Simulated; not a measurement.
# Sm3Pd3Hg2Zn, a composed functional: a self-consistent calculation at fixed positions

Program: an electronic-structure code (development build), plane waves with its own PAW datasets. The cell is a crystal's, with a point defect. It was generated, and needn't be a real material.

## Input

Lengths are in Å, energies in eV and positions fractional. Keys for the starting density, mixing and convergence are left out.

```yaml
crystal:
  lattice:
    - [3.750182, 6.633903, -0.070855]
    - [-3.710644, 6.611075, 0.009588]
    - [-0.040216, -0.017684, 3.840484]
  atoms:
    - { symbol: Sm, position: [0.601493, 0.405548, 0.529263] }
    - { symbol: Sm, position: [0.388139, 0.009126, 0.524184] }
    - { symbol: Sm, position: [0.006296, 0.601712, 0.484781] }
    - { symbol: Pd, position: [0.019886, 0.994092, 0.510249] }
    - { symbol: Pd, position: [0.339505, 0.337145, 0.019642] }
    - { symbol: Pd, position: [0.663693, 0.656116, 0.974592] }
    - { symbol: Hg, position: [0.250135, 0.7286, 0.989289] }
    - { symbol: Hg, position: [0.742864, 0.0008, 0.022312] }
    - { symbol: Zn, position: [4.0e-05, 0.259981, 0.002934] }
kpoints:
  mp_grid: { grid: [3, 3, 5], shift: [0.5, 0.0, 0.5] }
magnetization:
  spin_polarized: false
scf:
  occupations: { method: fermi_dirac }
  lower_state_search: "off"
hamiltonian:
  pseudopotentials: { kind: paw }
  xc:
    exchange: { pbe: { weight: 1.0, kappa: 0.985, mu: 0.176 } }
    correlation: pbesol
basis:
  ecutwfc: 420
```

## Result

- Free energy: -76299.8310 eV per cell, -8477.7590 eV per atom (its zero depends on the PAW datasets)
- Energy extrapolated to zero smearing: -76298.6149 eV per cell
- Valence electrons: 154
- k-points at the start of the run: 23
- Spin: not polarised

Electrons near each atom are the smooth valence density's integral over a sphere (radii in Å: Sm 1.40, Pd 1.40, Hg 1.40, Zn 1.40). The spheres may overlap, only waves up to 11 Å⁻¹ are summed, and the values aren't ionic charges.

| Atom | Electrons |
|---|---|
| Sm 1 | 13.77 |
| Sm 2 | 13.74 |
| Sm 3 | 13.74 |
| Pd 4 | 17.43 |
| Pd 5 | 17.41 |
| Pd 6 | 17.36 |
| Hg 7 | 18.82 |
| Hg 8 | 18.71 |
| Zn 9 | 11.22 |

Long-wave Fourier components of the smooth valence density, as its integral over the cell times exp(-iG·r), in electrons:

| h k l | d, Å | Re | Im |
|---|---|---|---|
| 1 1 0 | 6.622 | 10.6 | 7.52 |
| 1 0 0 | 6.516 | 1.49 | -3.13 |
| 0 1 0 | 6.483 | 4.89 | 6.65 |
| 0 0 1 | 3.840 | 20.9 | 2.68 |
| 2 1 0 | 3.809 | 13.3 | -4.31 |
| 1 2 0 | 3.789 | 11.7 | 8.77 |
| 1 -1 0 | 3.730 | 11.9 | 0.06 |
| 1 0 -1 | 3.342 | -11.8 | 5.34 |
| 1 1 -1 | 3.335 | -12.0 | 4.56 |
| 0 1 1 | 3.324 | -11.5 | 2.96 |
| 2 2 0 | 3.311 | 1.54 | 0.05 |
| 1 1 1 | 3.309 | 0.82 | 10.4 |
| 0 1 -1 | 3.284 | -6.48 | 4.45 |
| 1 0 1 | 3.275 | -12.2 | -0.46 |

This state isn't known to be the ground state.
